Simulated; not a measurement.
# GaF3Pb, r2SCAN: a self-consistent calculation at fixed positions

Program: an electronic-structure code (development build), plane waves with its own PAW datasets. The cell is a known structure type with other elements put in, then strained and with its atoms displaced. It was generated, and needn't be a real material.

## Input

Lengths are in Å, energies in eV and positions fractional. Keys for the starting density, mixing and convergence are left out.

```yaml
crystal:
  lattice:
    - [4.139443, -0.004453, -0.014887]
    - [-0.004453, 4.365127, -0.075729]
    - [-0.014887, -0.075729, 4.450142]
  atoms:
    - { symbol: Ga, position: [0.469254, 0.552676, 0.508882] }
    - { symbol: F, position: [0.488589, 0.018496, 0.992379] }
    - { symbol: F, position: [0.967085, 0.450055, 0.984551] }
    - { symbol: F, position: [0.022794, 0.028547, 0.517975] }
    - { symbol: Pb, position: [0.027477, 0.000741, 0.980843] }
kpoints:
  mp_grid: { grid: [4, 4, 4], shift: [0.5, 0.5, 0.0] }
magnetization:
  spin_polarized: false
scf:
  occupations: { method: fermi_dirac }
  lower_state_search: "off"
hamiltonian:
  pseudopotentials: { kind: paw }
  xc: r2scan
basis:
  ecutwfc: 500
```

## Result

- Free energy: -18138.5966 eV per cell, -3627.7193 eV per atom (its zero depends on the PAW datasets)
- Energy extrapolated to zero smearing: -18138.5944 eV per cell
- Valence electrons: 48
- k-points at the start of the run: 32
- Spin: not polarised

Electrons near each atom are the smooth valence density's integral over a sphere (radii in Å: Ga 1.40, F 0.96, Pb 1.40). The spheres may overlap, only waves up to 11 Å⁻¹ are summed, and the values aren't ionic charges.

| Atom | Electrons |
|---|---|
| Ga 1 | 11.42 |
| F 2 | 6.86 |
| F 3 | 6.80 |
| F 4 | 6.77 |
| Pb 5 | 12.56 |

Long-wave Fourier components of the smooth valence density, as its integral over the cell times exp(-iG·r), in electrons:

| h k l | d, Å | Re | Im |
|---|---|---|---|
| 0 0 1 | 4.448 | 5.84 | 3.38 |
| 0 1 0 | 4.363 | 6.52 | -0.33 |
| 1 0 0 | 4.139 | 5.52 | -3.64 |
| 0 1 -1 | 3.170 | 11.1 | -5.12 |
| 0 1 1 | 3.063 | 11.2 | -3.48 |
| 1 0 -1 | 3.041 | 10.5 | 0.75 |
| 1 0 1 | 3.020 | 11.0 | 3.25 |
| 1 -1 0 | 3.006 | 9.83 | 2.94 |
| 1 1 0 | 3.000 | 11.3 | -6.68 |
| 1 1 -1 | 2.521 | -16.5 | -1.56 |
| 1 -1 1 | 2.513 | -15.9 | -4.78 |
| 1 -1 -1 | 2.470 | -15.4 | -6.56 |
| 1 1 1 | 2.454 | -15.1 | 0.50 |
| 0 0 2 | 2.224 | 25.8 | 0.66 |

This state isn't known to be the ground state.
